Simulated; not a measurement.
# Fe2Sb4, PBE: a self-consistent calculation at fixed positions

Program: an electronic-structure code (development build), plane waves with its own PAW datasets. The cell is a crystal's, with a point defect. It was generated, and needn't be a real material.

## Input

Lengths are in Å, energies in eV and positions fractional. Keys for the starting density, mixing and convergence are left out.

```yaml
crystal:
  lattice:
    - [6.050495, 0.095216, -0.097702]
    - [0.106722, 6.560775, -0.051597]
    - [-0.053556, -0.025234, 3.193988]
  atoms:
    - { symbol: Fe, position: [0.029512, 0.030289, 0.938868] }
    - { symbol: Sb, position: [0.519407, 0.514153, 0.510885] }
    - { symbol: Sb, position: [0.238031, 0.361639, 0.081154] }
    - { symbol: Fe, position: [0.807972, 0.648176, 0.055697] }
    - { symbol: Sb, position: [0.34371, 0.861288, 0.527946] }
    - { symbol: Sb, position: [0.65813, 0.108126, 0.501421] }
kpoints:
  mp_grid: { grid: [3, 3, 6], shift: [0.0, 0.5, 0.5] }
magnetization:
  spin_polarized: false
scf:
  occupations: { method: fermi_dirac }
  lower_state_search: "off"
hamiltonian:
  pseudopotentials: { kind: paw }
  xc: pbe
basis:
  ecutwfc: 420
```

## Result

- Free energy: -34890.6990 eV per cell, -5815.1165 eV per atom (its zero depends on the PAW datasets)
- Energy extrapolated to zero smearing: -34890.5368 eV per cell
- Valence electrons: 92
- k-points at the start of the run: 27
- Spin: not polarised

Electrons near each atom are the smooth valence density's integral over a sphere (radii in Å: Fe 1.40, Sb 1.40). The spheres may overlap, only waves up to 11 Å⁻¹ are summed, and the values aren't ionic charges.

| Atom | Electrons |
|---|---|
| Fe 1 | 15.53 |
| Sb 2 | 13.75 |
| Sb 3 | 13.41 |
| Fe 4 | 15.34 |
| Sb 5 | 13.41 |
| Sb 6 | 13.27 |

Long-wave Fourier components of the smooth valence density, as its integral over the cell times exp(-iG·r), in electrons:

| h k l | d, Å | Re | Im |
|---|---|---|---|
| 0 1 0 | 6.558 | 2.81 | 2.00 |
| 1 0 0 | 6.046 | -6.30 | -0.20 |
| 1 1 0 | 4.517 | 5.89 | -4.05 |
| 1 -1 0 | 4.377 | 18.1 | -1.52 |
| 0 2 0 | 3.279 | 15.9 | -8.24 |
| 0 0 1 | 3.192 | 2.48 | -1.79 |
| 2 0 0 | 3.023 | -5.05 | 0.01 |
| 1 2 0 | 2.921 | 32.5 | -5.57 |
| 0 1 -1 | 2.888 | -4.02 | -10.7 |
| 1 0 -1 | 2.862 | 30.8 | -1.83 |
| 0 1 1 | 2.854 | -4.92 | 8.42 |
| 1 -2 0 | 2.845 | -31.1 | 6.03 |
| 1 0 1 | 2.786 | 32.8 | 0.33 |
| 2 1 0 | 2.779 | -10.4 | -8.24 |

This state isn't known to be the ground state.
